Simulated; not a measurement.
# Mo2P2Se2, r2SCAN with spin-orbit coupling: a self-consistent calculation at fixed positions

Program: an electronic-structure code (development build), plane waves with its own PAW datasets. The cell is a known structure type with other elements put in, then strained and with its atoms displaced. It was generated, and needn't be a real material.

## Input

Lengths are in Å, energies in eV and positions fractional. Keys for the starting density, mixing and convergence are left out.

```yaml
crystal:
  lattice:
    - [0.015678, 0.025145, 4.998158]
    - [3.559331, 0.056409, 0.011408]
    - [1.869288, 6.084486, -2.461764]
  atoms:
    - { symbol: Mo, position: [0.613399, 0.866558, 0.249454], spin: 2, spin_axis: [0.2739, 0.89155, -0.36072] }
    - { symbol: Mo, position: [0.369558, 0.135079, 0.74289], spin: 2, spin_axis: [0.2739, 0.89155, -0.36072] }
    - { symbol: P, position: [0.235998, 0.497722, 0.992229] }
    - { symbol: P, position: [0.756641, 0.4903, 0.001817] }
    - { symbol: Se, position: [0.209706, 0.792415, 0.42596] }
    - { symbol: Se, position: [0.782557, 0.218955, 0.571137] }
kpoints:
  mp_grid: { grid: [4, 5, 3], shift: [0.0, 0.5, 0.0] }
magnetization:
  noncollinear: true
  spin_orbit: true
scf:
  occupations: { method: gaussian, width: 0.0518 }
hamiltonian:
  pseudopotentials: { kind: paw_fr }
  xc: r2scan
basis:
  ecutwfc: 500
```

## Result

- Free energy: -22392.5436 eV per cell, -3732.0906 eV per atom (its zero depends on the PAW datasets)
- Energy extrapolated to zero smearing: -22392.5414 eV per cell
- Valence electrons: 70
- k-points at the start of the run: 60
- Spin: spinor wavefunctions, with every site's spin moment under 0.01 μB

Electrons near each atom are the smooth valence density's integral over a sphere (radii in Å: Mo 1.40, P 1.39, Se 1.40). The spheres may overlap, only waves up to 11 Å⁻¹ are summed, and the values aren't ionic charges.

| Atom | Electrons |
|---|---|
| Mo 1 | 12.53 |
| Mo 2 | 12.55 |
| P 3 | 4.57 |
| P 4 | 4.54 |
| Se 5 | 15.18 |
| Se 6 | 15.18 |

Long-wave Fourier components of the smooth valence density, as its integral over the cell times exp(-iG·r), in electrons:

| h k l | d, Å | Re | Im |
|---|---|---|---|
| 0 0 1 | 6.066 | -18.5 | -0.10 |
| 1 0 0 | 4.638 | -8.86 | -0.67 |
| 1 0 -1 | 4.605 | -8.17 | -0.33 |
| 0 1 1 | 3.444 | 13.6 | -0.15 |
| 0 1 0 | 3.385 | 12.4 | -0.42 |
| 1 0 1 | 3.159 | -2.54 | 0.42 |
| 1 0 -2 | 3.128 | -2.19 | -0.02 |
| 0 0 2 | 3.033 | 1.53 | -0.38 |
| 1 1 0 | 2.907 | 6.42 | -0.96 |
| 1 -1 -1 | 2.890 | 6.31 | 0.56 |
| 0 1 2 | 2.715 | -24.9 | -0.38 |
| 1 1 1 | 2.655 | -18.9 | -0.02 |
| 0 1 -1 | 2.630 | -24.9 | 0.81 |
| 1 -1 -2 | 2.630 | -17.8 | -0.74 |

This state isn't known to be the ground state.
